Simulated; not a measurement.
# SH2, r2SCAN: a self-consistent calculation at fixed positions

Program: an electronic-structure code (development build), plane waves with its own PAW datasets. The system is an isolated atom, molecule or cluster in a periodic box.

## Input

Lengths are in Å, energies in eV and positions fractional. Keys for the starting density, mixing and convergence are left out.

```yaml
crystal:
  lattice:
    - [11.411183, 0.0, 0.0]
    - [0.0, 12.415922, 0.0]
    - [0.0, 0.0, 11.430026]
  atoms:
    - { symbol: S, position: [0.486665208, 0.490714043, 0.463425817] }
    - { symbol: H, position: [0.53580897, 0.426627121, 0.536574183] }
    - { symbol: H, position: [0.46419103, 0.573372879, 0.527979578] }
kpoints:
  mp_grid: { grid: [1, 1, 1], shift: [0.0, 0.0, 0.0] }
magnetization:
  spin_polarized: false
scf:
  occupations: { method: cold, width: 0.0347 }
  lower_state_search: "off"
hamiltonian:
  pseudopotentials: { kind: paw }
  xc: r2scan
basis:
  ecutwfc: 500
```

## Result

- Free energy: -937.8386 eV per cell, -312.6129 eV per atom (its zero depends on the PAW datasets)
- Energy extrapolated to zero smearing: -937.8386 eV per cell
- Valence electrons: 8
- k-points at the start of the run: 1
- Spin: not polarised

Electrons near each atom are the smooth valence density's integral over a sphere (radii in Å: S 1.32, H 0.66). The spheres may overlap, only waves up to 11 Å⁻¹ are summed, and the values aren't ionic charges.

| Atom | Electrons |
|---|---|
| S 1 | 5.75 |
| H 2 | 0.82 |
| H 3 | 0.81 |

Long-wave Fourier components of the smooth valence density, as its integral over the cell times exp(-iG·r), in electrons:

| h k l | d, Å | Re | Im |
|---|---|---|---|
| 0 1 0 | 12.416 | -7.48 | -0.35 |
| 0 0 1 | 11.430 | -7.39 | -1.00 |
| 1 0 0 | 11.411 | -7.48 | -0.49 |
| 0 1 1 | 8.409 | 6.86 | 1.29 |
| 0 1 -1 | 8.409 | 6.96 | -0.66 |
| 1 1 0 | 8.402 | 7.08 | 0.78 |
| 1 -1 0 | 8.402 | 6.92 | 0.14 |
| 1 0 1 | 8.076 | 6.83 | 1.38 |
| 1 0 -1 | 8.076 | 7.01 | -0.47 |
| 1 1 1 | 6.770 | -6.42 | -1.58 |
| 1 1 -1 | 6.770 | -6.68 | 0.14 |
| 1 -1 1 | 6.770 | -6.35 | -1.09 |
| 1 -1 -1 | 6.770 | -6.44 | 0.81 |
| 0 2 0 | 6.208 | 6.11 | 0.60 |

This state isn't known to be the ground state.
